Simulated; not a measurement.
# Li4Be2Si2Br8, r2SCAN: a self-consistent calculation at fixed positions

Program: an electronic-structure code (development build), plane waves with its own PAW datasets. The cell is a known structure type with other elements put in, at an estimated volume, with no exact symmetry. It was generated, and needn't be a real material.

## Input

Lengths are in Å, energies in eV and positions fractional. Keys for the starting density, mixing and convergence are left out.

```yaml
crystal:
  lattice:
    - [6.03014111, -0.0128674, 0.28621456]
    - [-0.01360985, 6.40465431, -0.13405379]
    - [0.32938893, -0.16590982, 7.9151569]
  atoms:
    - { symbol: Li, position: [0.00339, 0.160374, 0.550967] }
    - { symbol: Li, position: [0.505488, 0.817522, 0.049782] }
    - { symbol: Li, position: [0.493214, 0.315528, 0.740374] }
    - { symbol: Li, position: [0.010678, 0.677121, 0.236732] }
    - { symbol: Be, position: [0.518809, 0.322017, 0.245862] }
    - { symbol: Be, position: [0.016493, 0.668257, 0.745885] }
    - { symbol: Si, position: [0.009506, 0.156942, 0.993546] }
    - { symbol: Si, position: [0.494568, 0.839533, 0.49785] }
    - { symbol: Br, position: [0.3459, 0.167322, 0.049596] }
    - { symbol: Br, position: [0.861272, 0.846725, 0.545411] }
    - { symbol: Br, position: [0.426993, 0.141342, 0.457357] }
    - { symbol: Br, position: [0.929406, 0.835694, 0.950404] }
    - { symbol: Br, position: [0.4093, 0.652761, 0.237879] }
    - { symbol: Br, position: [0.917648, 0.354863, 0.728217] }
    - { symbol: Br, position: [0.864185, 0.362154, 0.210406] }
    - { symbol: Br, position: [0.336568, 0.644788, 0.700912] }
kpoints:
  mp_grid: { grid: [3, 3, 3], shift: [0.5, 0.5, 0.0] }
magnetization:
  spin_polarized: false
scf:
  occupations: { method: methfessel_paxton, width: 0.1708 }
  lower_state_search: "off"
hamiltonian:
  pseudopotentials: { kind: paw }
  xc: r2scan
basis:
  ecutwfc: 500
```

## Result

- Free energy: -24621.8428 eV per cell, -1538.8652 eV per atom (its zero depends on the PAW datasets)
- Energy extrapolated to zero smearing: -24621.8458 eV per cell
- Valence electrons: 80
- k-points at the start of the run: 14
- Spin: not polarised

Electrons near each atom are the smooth valence density's integral over a sphere (radii in Å: Li 1.40, Be 1.31, Si 1.40, Br 1.40). The spheres may overlap, only waves up to 11 Å⁻¹ are summed, and the values aren't ionic charges.

| Atom | Electrons |
|---|---|
| Li 1 | 3.77 |
| Li 2 | 3.44 |
| Li 3 | 2.76 |
| Li 4 | 2.98 |
| Be 5 | 2.45 |
| Be 6 | 2.99 |
| Si 7 | 4.16 |
| Si 8 | 4.22 |
| Br 9 | 6.45 |
| Br 10 | 6.37 |
| Br 11 | 6.55 |
| Br 12 | 6.54 |
| Br 13 | 6.42 |
| Br 14 | 6.43 |
| Br 15 | 6.43 |
| Br 16 | 6.49 |

Long-wave Fourier components of the smooth valence density, as its integral over the cell times exp(-iG·r), in electrons:

| h k l | d, Å | Re | Im |
|---|---|---|---|
| 0 0 1 | 7.886 | -0.81 | 0.12 |
| 0 1 0 | 6.400 | 0.79 | 0.65 |
| 1 0 0 | 6.013 | 1.51 | -1.70 |
| 0 1 -1 | 5.074 | -0.12 | -2.00 |
| 1 0 1 | 5.000 | 3.90 | 5.06 |
| 0 1 1 | 4.871 | -1.58 | -1.38 |
| 1 0 -1 | 4.589 | 4.56 | -7.90 |
| 1 -1 0 | 4.386 | -0.92 | 0.94 |
| 1 1 0 | 4.379 | -0.32 | -0.85 |
| 1 -1 1 | 3.994 | -0.36 | -0.02 |
| 0 0 2 | 3.943 | -0.27 | -9.34 |
| 1 1 1 | 3.889 | -3.39 | 0.51 |
| 1 1 -1 | 3.771 | 3.84 | -4.11 |
| 1 -1 -1 | 3.689 | 4.13 | -4.42 |

This state isn't known to be the ground state.
